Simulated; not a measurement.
# FeN3O6Rb, PBEsol: a self-consistent calculation at fixed positions

Program: an electronic-structure code (development build), plane waves with its own PAW datasets. The cell is a known structure type with other elements put in, at an estimated volume. It was generated, and needn't be a real material.

## Input

Lengths are in Å, energies in eV and positions fractional. Keys for the starting density, mixing and convergence are left out.

```yaml
crystal:
  lattice:
    - [3.64759841, 2.10593972, 2.94380189]
    - [-3.64759841, 2.10593972, 2.94380189]
    - [0.0, -4.21188833, 2.94380189]
  atoms:
    - { symbol: Fe, position: [0.0123, 0.0122, 0.0123] }
    - { symbol: "N", position: [0.0294, 0.0757, 0.4633] }
    - { symbol: "N", position: [0.4633, 0.0294, 0.0757] }
    - { symbol: "N", position: [0.0757, 0.4633, 0.0294] }
    - { symbol: O, position: [0.8367, 0.0636, 0.5892] }
    - { symbol: O, position: [0.5892, 0.8367, 0.0636] }
    - { symbol: O, position: [0.0636, 0.5892, 0.8367] }
    - { symbol: O, position: [0.2325, 0.0682, 0.577] }
    - { symbol: O, position: [0.577, 0.2325, 0.0682] }
    - { symbol: O, position: [0.0682, 0.577, 0.2325] }
    - { symbol: Rb, position: [0.5476, 0.5475, 0.5476] }
kpoints:
  mp_grid: { grid: [4, 4, 4], shift: [0.5, 0.5, 0.5] }
magnetization:
  spin_polarized: false
scf:
  occupations: { method: gaussian, width: 0.258 }
  lower_state_search: "off"
hamiltonian:
  pseudopotentials: { kind: paw }
  xc: pbesol
basis:
  ecutwfc: 420
```

## Result

- Free energy: -12155.1331 eV per cell, -1105.0121 eV per atom (its zero depends on the PAW datasets)
- Energy extrapolated to zero smearing: -12154.9765 eV per cell
- Valence electrons: 76
- k-points at the start of the run: 32
- Spin: not polarised

Electrons near each atom are the smooth valence density's integral over a sphere (radii in Å: Fe 1.40, N 1.02, O 0.95, Rb 1.40). The spheres may overlap, only waves up to 11 Å⁻¹ are summed, and the values aren't ionic charges.

| Atom | Electrons |
|---|---|
| Fe 1 | 15.13 |
| N 2 | 6.50 |
| N 3 | 6.50 |
| N 4 | 6.50 |
| O 5 | 6.09 |
| O 6 | 6.09 |
| O 7 | 6.09 |
| O 8 | 6.08 |
| O 9 | 6.07 |
| O 10 | 6.08 |
| Rb 11 | 7.46 |

Long-wave Fourier components of the smooth valence density, as its integral over the cell times exp(-iG·r), in electrons:

| h k l | d, Å | Re | Im |
|---|---|---|---|
| 0 0 1 | 5.138 | 15.3 | -2.56 |
| 0 1 0 | 5.138 | 15.3 | -2.55 |
| 1 0 0 | 5.138 | 15.3 | -2.56 |
| 0 1 -1 | 3.648 | 6.19 | 2.30 |
| 1 0 -1 | 3.648 | 6.19 | -2.29 |
| 1 -1 0 | 3.648 | 6.19 | 2.28 |
| 1 0 1 | 3.619 | 6.55 | 1.89 |
| 0 1 1 | 3.619 | 6.55 | 1.90 |
| 1 1 0 | 3.619 | 6.55 | 1.90 |
| 1 -1 1 | 2.974 | -7.31 | 4.22 |
| 1 -1 -1 | 2.974 | -7.31 | -4.23 |
| 1 1 -1 | 2.974 | -7.31 | 4.23 |
| 1 1 1 | 2.944 | -3.37 | 12.1 |
| 0 0 2 | 2.569 | 22.7 | -15.2 |

This state isn't known to be the ground state.
